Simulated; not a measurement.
# LuB2Co3, a composed functional +U: a self-consistent calculation at fixed positions

Program: an electronic-structure code (development build), plane waves with its own PAW datasets. The cell is strained, with displaced atoms. It was generated, and needn't be a real material.

## Input

Lengths are in Å, energies in eV and positions fractional. Keys for the starting density, mixing and convergence are left out.

```yaml
crystal:
  lattice:
    - [5.049508, -0.010688, 0.192895]
    - [-2.53401, 4.3309, -0.080013]
    - [0.118055, 0.011614, 3.058439]
  atoms:
    - { symbol: Lu, position: [0.016326, 0.002298, 0.00768] }
    - { symbol: B, position: [0.350839, 0.651895, 0.983896] }
    - { symbol: B, position: [0.640066, 0.335379, 0.961828] }
    - { symbol: Co, position: [0.528591, 0.992427, 0.519919] }
    - { symbol: Co, position: [0.517646, 0.529514, 0.531466] }
    - { symbol: Co, position: [0.965263, 0.509145, 0.530977] }
kpoints:
  mp_grid: { grid: [4, 4, 6], shift: [0.0, 0.5, 0.5] }
magnetization:
  spin_polarized: false
scf:
  occupations: { method: gaussian, width: 0.1229 }
  lower_state_search: "off"
hamiltonian:
  pseudopotentials: { kind: paw }
  xc: { exchange: r2scan, correlation: pbesol }
  hubbard:
    projectors: all-electron-ortho-atomic
    sites: [{ species: Lu, l: f, u_eff: 1.58 }]
basis:
  ecutwfc: 500
```

## Result

- Free energy: -30478.0004 eV per cell, -5079.6667 eV per atom (its zero depends on the PAW datasets)
- Energy extrapolated to zero smearing: -30477.9863 eV per cell
- Valence electrons: 82
- k-points at the start of the run: 48
- Spin: not polarised

Electrons near each atom are the smooth valence density's integral over a sphere (radii in Å: Lu 1.40, B 1.15, Co 1.39). The spheres may overlap, only waves up to 11 Å⁻¹ are summed, and the values aren't ionic charges.

| Atom | Electrons |
|---|---|
| Lu 1 | 23.00 |
| B 2 | 3.14 |
| B 3 | 3.20 |
| Co 4 | 17.30 |
| Co 5 | 17.68 |
| Co 6 | 17.28 |

Eigenvalues of the Hubbard occupation matrices (for one spin):

- Lu 1 4f: 1.00 1.00 1.00 1.00 1.00 1.00 1.00

Long-wave Fourier components of the smooth valence density, as its integral over the cell times exp(-iG·r), in electrons:

| h k l | d, Å | Re | Im |
|---|---|---|---|
| 1 -1 0 | 4.363 | 5.29 | -1.39 |
| 1 0 0 | 4.345 | 3.13 | 5.26 |
| 0 1 0 | 4.325 | 3.80 | 3.86 |
| 0 0 1 | 3.052 | -17.6 | 6.37 |
| 1 0 1 | 2.584 | 24.5 | -10.0 |
| 1 -1 1 | 2.577 | 25.8 | -3.88 |
| 2 -1 0 | 2.519 | 5.88 | -12.5 |
| 1 -2 0 | 2.508 | 5.85 | 2.63 |
| 0 1 1 | 2.503 | 24.5 | -7.47 |
| 1 1 0 | 2.498 | 5.38 | -5.29 |
| 0 1 -1 | 2.484 | 25.4 | 0.45 |
| 1 -1 -1 | 2.430 | 24.5 | 0.47 |
| 1 0 -1 | 2.419 | 25.8 | -4.73 |
| 2 -2 0 | 2.181 | 40.4 | 0.12 |

This state isn't known to be the ground state.
